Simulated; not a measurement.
# In2Co3S2, a composed functional: a self-consistent calculation at fixed positions

Program: an electronic-structure code (development build), plane waves with its own PAW datasets. The cell matches entry 7221270 of the Crystallography Open Database, at 0.980 times its volume per atom.

## Input

Lengths are in Å, energies in eV and positions fractional. Keys for the starting density, mixing and convergence are left out.

```yaml
crystal:
  lattice:
    - [0.0, -3.018046, 4.334953]
    - [2.556367, -1.604229, -4.334953]
    - [2.900671, 1.604229, 4.334953]
  atoms:
    - { symbol: In, position: [0.0, 0.0, 0.0] }
    - { symbol: Co, position: [0.0, 0.5, 0.5] }
    - { symbol: Co, position: [0.5, 0.0, 0.5] }
    - { symbol: Co, position: [0.0, 0.0, 0.5] }
    - { symbol: S, position: [0.721, 0.279, 0.837] }
    - { symbol: S, position: [0.279, 0.721, 0.163] }
    - { symbol: In, position: [0.5, 0.5, 0.5] }
kpoints:
  mp_grid: { grid: [3, 3, 2], shift: [0, 0, 0] }
magnetization:
  spin_polarized: false
scf:
  occupations: { method: fermi_dirac }
hamiltonian:
  pseudopotentials: { kind: paw }
  xc:
    exchange: pbe
    correlation: pbe
    exx: { coeff: 0.211, omega: 0.291 }
basis:
  ecutwfc: 420
```

## Result

The hybrid ran on the mesh above. Its free energy and density were then corrected to a 4×4×4 mesh, by adding the change that a PBE run showed between the two meshes.

- Free energy: -28381.7972 eV per cell, -4054.5425 eV per atom (its zero depends on the PAW datasets)
- Valence electrons: 89
- k-points at the start of the run: 8
- Spin: not polarised

Electrons near each atom are the smooth valence density's integral over a sphere (radii in Å: In 1.40, Co 1.39, S 1.32). The spheres may overlap, only waves up to 11 Å⁻¹ are summed, and the values aren't ionic charges.

| Atom | Electrons |
|---|---|
| In 1 | 11.38 |
| Co 2 | 17.24 |
| Co 3 | 17.24 |
| Co 4 | 17.24 |
| S 5 | 5.64 |
| S 6 | 5.64 |
| In 7 | 11.56 |

Long-wave Fourier components of the smooth valence density, as its integral over the cell times exp(-iG·r), in electrons:

| h k l | d, Å | Re | Im |
|---|---|---|---|
| 0 0 1 | 4.525 | -40.1 | 0.00 |
| 1 0 0 | 4.335 | 13.1 | 0.00 |
| 1 -1 1 | 4.335 | 13.1 | 0.00 |
| 0 1 0 | 4.335 | 13.1 | 0.00 |
| 0 1 -1 | 3.793 | -2.67 | 0.00 |
| 1 0 1 | 3.793 | -2.67 | 0.00 |
| 1 -1 0 | 3.793 | -2.67 | 0.00 |
| 0 1 1 | 2.726 | 4.96 | 0.00 |
| 1 0 -1 | 2.726 | 4.96 | 0.00 |
| 1 -1 2 | 2.726 | 4.96 | 0.00 |
| 1 1 0 | 2.641 | 5.58 | 0.00 |
| 2 -1 1 | 2.641 | 5.58 | 0.00 |
| 1 -2 1 | 2.641 | 5.58 | 0.00 |
| 0 1 -2 | 2.335 | 8.38 | 0.00 |

This state isn't known to be the ground state.
